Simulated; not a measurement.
# Sr4Cu6S4O4, PBE: a self-consistent calculation at fixed positions

Program: an electronic-structure code (development build), plane waves with its own PAW datasets. The cell is a slab in vacuum. It was generated, and needn't be a real material.

## Input

Lengths are in Å, energies in eV and positions fractional. Keys for the starting density, mixing and convergence are left out.

```yaml
crystal:
  lattice:
    - [9.582402, 0.0, 0.0]
    - [0.897545, -3.872994, 0.0]
    - [0.0, 0.0, 16.122914]
  atoms:
    - { symbol: Sr, position: [0.815234, 0.589728, 0.014087] }
    - { symbol: Sr, position: [0.901409, 0.556287, 0.255927] }
    - { symbol: Sr, position: [0.26248, 0.41328, 0.211728] }
    - { symbol: Sr, position: [0.359336, 0.315413, 0.455379] }
    - { symbol: Cu, position: [0.041689, 0.97865, 0.104651] }
    - { symbol: Cu, position: [0.133606, 0.942418, 0.357016] }
    - { symbol: S, position: [0.713628, 0.145844, 0.153147] }
    - { symbol: S, position: [0.802086, 0.124529, 0.40038] }
    - { symbol: S, position: [0.361559, 0.809337, 0.069633] }
    - { symbol: S, position: [0.467034, 0.780423, 0.313654] }
    - { symbol: Cu, position: [0.572078, 0.711305, 0.17471] }
    - { symbol: Cu, position: [0.662192, 0.687422, 0.419395] }
    - { symbol: Cu, position: [0.515002, 0.240354, 0.05259] }
    - { symbol: Cu, position: [0.618487, 0.186402, 0.294271] }
    - { symbol: O, position: [0.040552, 0.484834, 0.113395] }
    - { symbol: O, position: [0.141268, 0.455819, 0.360941] }
    - { symbol: O, position: [0.092504, 0.961509, 0.234982] }
    - { symbol: O, position: [0.173206, 0.923102, 0.475995] }
kpoints:
  mp_grid: { grid: [2, 5, 1], shift: [0.0, 0.0, 0.0] }
magnetization:
  spin_polarized: false
scf:
  occupations: { method: fermi_dirac }
  lower_state_search: "off"
hamiltonian:
  pseudopotentials: { kind: paw }
  xc: pbe
basis:
  ecutwfc: 420
```

## Result

- Free energy: -59812.5121 eV per cell, -3322.9173 eV per atom (its zero depends on the PAW datasets)
- Energy extrapolated to zero smearing: -59812.3975 eV per cell
- Valence electrons: 202
- k-points at the start of the run: 6
- Spin: not polarised

Electrons near each atom are the smooth valence density's integral over a sphere (radii in Å: Sr 1.40, Cu 1.40, S 1.32, O 0.95). The spheres may overlap, only waves up to 11 Å⁻¹ are summed, and the values aren't ionic charges.

| Atom | Electrons |
|---|---|
| Sr 1 | 7.99 |
| Sr 2 | 8.02 |
| Sr 3 | 8.09 |
| Sr 4 | 8.02 |
| Cu 5 | 18.54 |
| Cu 6 | 18.85 |
| S 7 | 5.41 |
| S 8 | 5.25 |
| S 9 | 5.23 |
| S 10 | 5.38 |
| Cu 11 | 18.49 |
| Cu 12 | 18.36 |
| Cu 13 | 18.30 |
| Cu 14 | 18.52 |
| O 15 | 5.60 |
| O 16 | 5.58 |
| O 17 | 5.62 |
| O 18 | 5.46 |

Long-wave Fourier components of the smooth valence density, as its integral over the cell times exp(-iG·r), in electrons:

| h k l | d, Å | Re | Im |
|---|---|---|---|
| 0 0 1 | 16.123 | 7.06 | -130 |
| 1 0 0 | 9.335 | -14.7 | 7.49 |
| 1 0 1 | 8.079 | 3.38 | 14.1 |
| 1 0 -1 | 8.079 | -7.06 | -0.04 |
| 0 0 2 | 8.062 | -2.70 | -0.83 |
| 1 0 2 | 6.101 | -4.36 | -1.82 |
| 1 0 -2 | 6.101 | -2.39 | -3.24 |
| 0 0 3 | 5.374 | 8.89 | -48.8 |
| 2 0 0 | 4.668 | 21.4 | -64.7 |
| 1 0 3 | 4.658 | -3.45 | 1.50 |
| 1 0 -3 | 4.658 | 4.22 | 6.59 |
| 2 0 1 | 4.483 | -12.2 | -0.34 |
| 2 0 -1 | 4.483 | 92.1 | 32.8 |
| 2 0 2 | 4.039 | 12.1 | -19.8 |

This state isn't known to be the ground state.
